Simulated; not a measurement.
# Cr2O2CaP2, PBE +U: a self-consistent calculation at fixed positions

Program: an electronic-structure code (development build), plane waves with its own PAW datasets. The cell is a known structure type with other elements put in, at an estimated volume. It was generated, and needn't be a real material.

## Input

Lengths are in Å, energies in eV and positions fractional. Keys for the starting density, mixing and convergence are left out.

```yaml
crystal:
  lattice:
    - [2.569914, 4.451219, 0.0]
    - [-2.569914, 4.451219, 0.0]
    - [0.0, 0.0, 7.610516]
  atoms:
    - { symbol: Cr, position: [0.6667, 0.6666, 0.7], spin: 3, spin_axis: [-0.46689, 0.50738, 0.72428] }
    - { symbol: Cr, position: [0.3333, 0.3334, 0.3], spin: 3, spin_axis: [-0.4827, -0.84529, -0.22909] }
    - { symbol: O, position: [0.6667, 0.6666, 0.45] }
    - { symbol: O, position: [0.3333, 0.3334, 0.55] }
    - { symbol: Ca, position: [0.0, 0.0, 0.0] }
    - { symbol: P, position: [0.6667, 0.6666, 0.25] }
    - { symbol: P, position: [0.3333, 0.3334, 0.75] }
kpoints:
  mp_grid: { grid: [4, 4, 3], shift: [0.0, 0.0, 0.0] }
magnetization:
  noncollinear: true
  spin_orbit: false
scf:
  occupations: { method: gaussian, width: 0.0211 }
hamiltonian:
  pseudopotentials: { kind: paw }
  xc: pbe
  hubbard:
    projectors: all-electron-ortho-atomic
    sites: [{ species: Cr, l: d, u_eff: 4.89 }]
basis:
  ecutwfc: 420
```

## Result

- Free energy: -11212.6595 eV per cell, -1601.8085 eV per atom (its zero depends on the PAW datasets)
- Energy extrapolated to zero smearing: -11212.6593 eV per cell
- Valence electrons: 60
- k-points at the start of the run: 48
- Spin: spinor wavefunctions
- Total spin moment of the cell: about (-7.0, -2.5, 3.6) μB

Electrons near each atom are the smooth valence density's integral over a sphere (radii in Å: Cr 1.40, O 0.95, Ca 1.40, P 1.39). The spheres may overlap, only waves up to 11 Å⁻¹ are summed, and the values aren't ionic charges. The spin moments are the program's own, under a smooth weight round each atom that overlaps its neighbours', so an atom can show some of a neighbour's spin and they needn't add up to the total.

| Atom | Electrons | Spin moment (x, y, z), μB |
|---|---|---|
| Cr 1 | 13.09 | -3.18, -1.13, 1.66 |
| Cr 2 | 13.09 | -3.18, -1.13, 1.66 |
| O 3 | 5.90 | -0.06, -0.02, 0.03 |
| O 4 | 5.90 | -0.06, -0.02, 0.03 |
| Ca 5 | 8.24 | 0.01, 0.00, 0.00 |
| P 6 | 5.56 | 0.22, 0.08, -0.11 |
| P 7 | 5.56 | 0.22, 0.08, -0.11 |

Eigenvalues of the Hubbard occupation matrices (spin and orbital together):

- Cr 1 3d: 0.01 0.01 0.04 0.04 0.05 0.93 0.94 0.94 0.97 0.97
- Cr 2 3d: 0.01 0.01 0.04 0.04 0.05 0.93 0.94 0.94 0.97 0.97

Long-wave Fourier components of the smooth valence density, as its integral over the cell times exp(-iG·r), in electrons:

| h k l | d, Å | Re | Im |
|---|---|---|---|
| 0 0 1 | 7.611 | -10.2 | 0.00 |
| 0 1 0 | 4.451 | -12.7 | 0.00 |
| 1 0 0 | 4.451 | -12.7 | 0.00 |
| 1 1 0 | 4.451 | -12.7 | 0.00 |
| 0 1 1 | 3.842 | 4.10 | 0.00 |
| 0 1 -1 | 3.842 | 25.2 | 0.00 |
| 1 0 1 | 3.842 | 4.09 | 0.00 |
| 1 0 -1 | 3.842 | 25.2 | 0.00 |
| 1 1 1 | 3.842 | 25.2 | 0.00 |
| 1 1 -1 | 3.842 | 4.09 | 0.00 |
| 0 0 2 | 3.805 | -7.88 | 0.00 |
| 0 1 2 | 2.892 | 16.0 | 0.00 |
| 0 1 -2 | 2.892 | 5.87 | 0.00 |
| 1 0 2 | 2.892 | 16.0 | 0.00 |

This state isn't known to be the ground state.
